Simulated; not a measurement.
# ZnMnNaBeH3, r2SCAN: a self-consistent calculation at fixed positions

Program: an electronic-structure code (development build), plane waves with its own PAW datasets. The cell is a stack of two films. It was generated, and needn't be a real material.

## Input

Lengths are in Å, energies in eV and positions fractional. Keys for the starting density, mixing and convergence are left out.

```yaml
crystal:
  lattice:
    - [3.255976, 0.025333, 0.00133]
    - [-0.025333, -3.228413, 0.008873]
    - [0.002869, -0.019139, 6.967869]
  atoms:
    - { symbol: Zn, position: [0.050347, 0.206929, 0.320185] }
    - { symbol: Mn, position: [0.564115, 0.695608, 0.094397] }
    - { symbol: Na, position: [0.56992, 0.555364, 0.569123] }
    - { symbol: Be, position: [0.060708, 0.137767, 0.82355] }
    - { symbol: H, position: [0.12322, 0.643838, 0.814729] }
    - { symbol: H, position: [0.584115, 0.067404, 0.806056] }
    - { symbol: H, position: [0.086051, 0.162349, 0.574301] }
kpoints:
  mp_grid: { grid: [6, 6, 3], shift: [0.0, 0.5, 0.0] }
magnetization:
  spin_polarized: false
scf:
  occupations: { method: fermi_dirac }
  lower_state_search: "off"
hamiltonian:
  pseudopotentials: { kind: paw }
  xc: r2scan
basis:
  ecutwfc: 500
```

## Result

- Free energy: -8855.4726 eV per cell, -1265.0675 eV per atom (its zero depends on the PAW datasets)
- Energy extrapolated to zero smearing: -8855.3793 eV per cell
- Valence electrons: 41
- k-points at the start of the run: 54
- Spin: not polarised

Electrons near each atom are the smooth valence density's integral over a sphere (radii in Å: Zn 1.40, Mn 1.40, Na 1.40, Be 1.31, H 0.66). The spheres may overlap, only waves up to 11 Å⁻¹ are summed, and the values aren't ionic charges.

| Atom | Electrons |
|---|---|
| Zn 1 | 11.27 |
| Mn 2 | 13.98 |
| Na 3 | 8.55 |
| Be 4 | 1.97 |
| H 5 | 0.69 |
| H 6 | 0.69 |
| H 7 | 0.70 |

Long-wave Fourier components of the smooth valence density, as its integral over the cell times exp(-iG·r), in electrons:

| h k l | d, Å | Re | Im |
|---|---|---|---|
| 0 0 1 | 6.968 | -0.22 | -10.8 |
| 0 0 2 | 3.484 | 1.68 | -7.85 |
| 1 0 0 | 3.256 | -6.72 | 3.69 |
| 0 1 0 | 3.228 | -6.71 | 3.23 |
| 1 0 1 | 2.951 | -6.96 | -1.73 |
| 1 0 -1 | 2.949 | -5.28 | 5.86 |
| 0 1 1 | 2.935 | -0.66 | 7.82 |
| 0 1 -1 | 2.923 | 4.15 | 11.9 |
| 1 0 2 | 2.380 | -3.83 | 20.9 |
| 1 0 -2 | 2.378 | -17.3 | -12.4 |
| 0 1 2 | 2.374 | 8.19 | 16.9 |
| 0 1 -2 | 2.361 | -19.9 | 0.08 |
| 0 0 3 | 2.323 | 2.27 | -1.00 |
| 1 -1 0 | 2.310 | 15.1 | 12.1 |

This state isn't known to be the ground state.
